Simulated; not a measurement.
# Ba2O4Nb2Sb2, r2SCAN: a self-consistent calculation at fixed positions

Program: an electronic-structure code (development build), plane waves with its own PAW datasets. The cell is a known structure type with other elements put in, at an estimated volume. It was generated, and needn't be a real material.

## Input

Lengths are in Å, energies in eV and positions fractional. Keys for the starting density, mixing and convergence are left out.

```yaml
crystal:
  lattice:
    - [5.632825, 0.0, 0.0]
    - [2.816413, -6.16009, 0.0]
    - [0.0, 0.0, -5.310207]
  atoms:
    - { symbol: Ba, position: [0.8711, 0.2578, 0.75] }
    - { symbol: Ba, position: [0.1289, 0.7422, 0.25] }
    - { symbol: O, position: [0.2839, 0.0, 0.0] }
    - { symbol: O, position: [0.7161, 0.0, 0.5] }
    - { symbol: O, position: [0.7161, 0.0, 0.0] }
    - { symbol: O, position: [0.2839, 0.0, 0.5] }
    - { symbol: Nb, position: [0.2468, 0.5064, 0.75] }
    - { symbol: Nb, position: [0.7532, 0.4936, 0.25] }
    - { symbol: Sb, position: [0.5694, 0.8612, 0.75] }
    - { symbol: Sb, position: [0.4306, 0.1388, 0.25] }
kpoints:
  mp_grid: { grid: [4, 3, 4], shift: [0.0, 0.5, 0.0] }
magnetization:
  spin_polarized: false
scf:
  occupations: { method: cold, width: 0.0157 }
  lower_state_search: "off"
hamiltonian:
  pseudopotentials: { kind: paw }
  xc: r2scan
basis:
  ecutwfc: 500
```

## Result

- Free energy: -36320.2152 eV per cell, -3632.0215 eV per atom (its zero depends on the PAW datasets)
- Energy extrapolated to zero smearing: -36320.2148 eV per cell
- Valence electrons: 100
- k-points at the start of the run: 21
- Spin: not polarised

Electrons near each atom are the smooth valence density's integral over a sphere (radii in Å: Ba 1.40, O 0.95, Nb 1.40, Sb 1.40). The spheres may overlap, only waves up to 11 Å⁻¹ are summed, and the values aren't ionic charges.

| Atom | Electrons |
|---|---|
| Ba 1 | 7.54 |
| Ba 2 | 7.54 |
| O 3 | 5.84 |
| O 4 | 5.84 |
| O 5 | 5.84 |
| O 6 | 5.84 |
| Nb 7 | 11.17 |
| Nb 8 | 11.17 |
| Sb 9 | 13.60 |
| Sb 10 | 13.60 |

Long-wave Fourier components of the smooth valence density, as its integral over the cell times exp(-iG·r), in electrons:

| h k l | d, Å | Re | Im |
|---|---|---|---|
| 0 1 0 | 6.160 | 16.3 | 0.00 |
| 1 0 0 | 5.123 | -16.8 | 0.00 |
| 1 1 0 | 5.123 | -16.8 | 0.00 |
| 0 1 1 | 4.022 | -6.79 | 0.00 |
| 0 1 -1 | 4.022 | 6.79 | 0.00 |
| 1 0 1 | 3.687 | 0.87 | 0.00 |
| 1 0 -1 | 3.687 | -0.87 | 0.00 |
| 1 1 1 | 3.687 | -0.87 | 0.00 |
| 1 1 -1 | 3.687 | 0.87 | 0.00 |
| 1 2 0 | 3.318 | -15.6 | 0.00 |
| 1 -1 0 | 3.318 | -15.6 | 0.00 |
| 0 2 0 | 3.080 | 21.9 | 0.00 |
| 2 1 0 | 2.816 | 19.5 | 0.00 |
| 1 2 1 | 2.814 | 32.5 | 0.00 |

This state isn't known to be the ground state.
